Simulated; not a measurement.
# KPt2Se2, PBEsol: a self-consistent calculation at fixed positions

Program: an electronic-structure code (development build), plane waves with its own PAW datasets. The cell is a known structure type with other elements put in, then strained and with its atoms displaced. It was generated, and needn't be a real material.

## Input

Lengths are in Å, energies in eV and positions fractional. Keys for the starting density, mixing and convergence are left out.

```yaml
crystal:
  lattice:
    - [-0.000272, 4.213416, -0.000519]
    - [4.212246, -0.000272, -0.000981]
    - [2.107627, 2.107441, -7.041513]
  atoms:
    - { symbol: K, position: [0.998818, 0.000376, 0.001293] }
    - { symbol: Pt, position: [0.742573, 0.249701, 0.50284] }
    - { symbol: Pt, position: [0.254419, 0.759597, 0.511941] }
    - { symbol: Se, position: [0.379114, 0.360668, 0.272923] }
    - { symbol: Se, position: [0.6564, 0.636827, 0.723306] }
kpoints:
  mp_grid: { grid: [5, 5, 3], shift: [0.0, 0.0, 0.5] }
magnetization:
  spin_polarized: false
scf:
  occupations: { method: fermi_dirac, width: 0.0612 }
  lower_state_search: "off"
hamiltonian:
  pseudopotentials: { kind: paw }
  xc: pbesol
basis:
  ecutwfc: 420
```

## Result

- Free energy: -37132.8927 eV per cell, -7426.5785 eV per atom (its zero depends on the PAW datasets)
- Energy extrapolated to zero smearing: -37132.8451 eV per cell
- Valence electrons: 77
- k-points at the start of the run: 38
- Spin: not polarised

Electrons near each atom are the smooth valence density's integral over a sphere (radii in Å: K 1.40, Pt 1.40, Se 1.40). The spheres may overlap, only waves up to 11 Å⁻¹ are summed, and the values aren't ionic charges.

| Atom | Electrons |
|---|---|
| K 1 | 7.80 |
| Pt 2 | 16.89 |
| Pt 3 | 16.89 |
| Se 4 | 14.95 |
| Se 5 | 15.02 |

Long-wave Fourier components of the smooth valence density, as its integral over the cell times exp(-iG·r), in electrons:

| h k l | d, Å | Re | Im |
|---|---|---|---|
| 0 0 1 | 7.041 | -29.3 | 1.38 |
| 1 0 1 | 4.037 | -8.53 | 1.62 |
| 1 0 0 | 4.036 | -11.0 | 1.82 |
| 0 1 1 | 4.036 | -11.9 | -0.24 |
| 0 1 0 | 4.035 | -9.31 | -0.20 |
| 0 0 2 | 3.520 | 7.52 | -2.95 |
| 1 0 2 | 3.136 | 21.8 | -1.49 |
| 0 1 2 | 3.136 | 26.0 | 0.24 |
| 1 0 -1 | 3.135 | 24.2 | -2.23 |
| 0 1 -1 | 3.134 | 24.0 | -0.06 |
| 1 -1 0 | 2.979 | 4.89 | -3.37 |
| 1 1 1 | 2.979 | 5.09 | -0.58 |
| 1 1 2 | 2.744 | 21.3 | -2.04 |
| 1 -1 -1 | 2.744 | 21.2 | 2.20 |

This state isn't known to be the ground state.
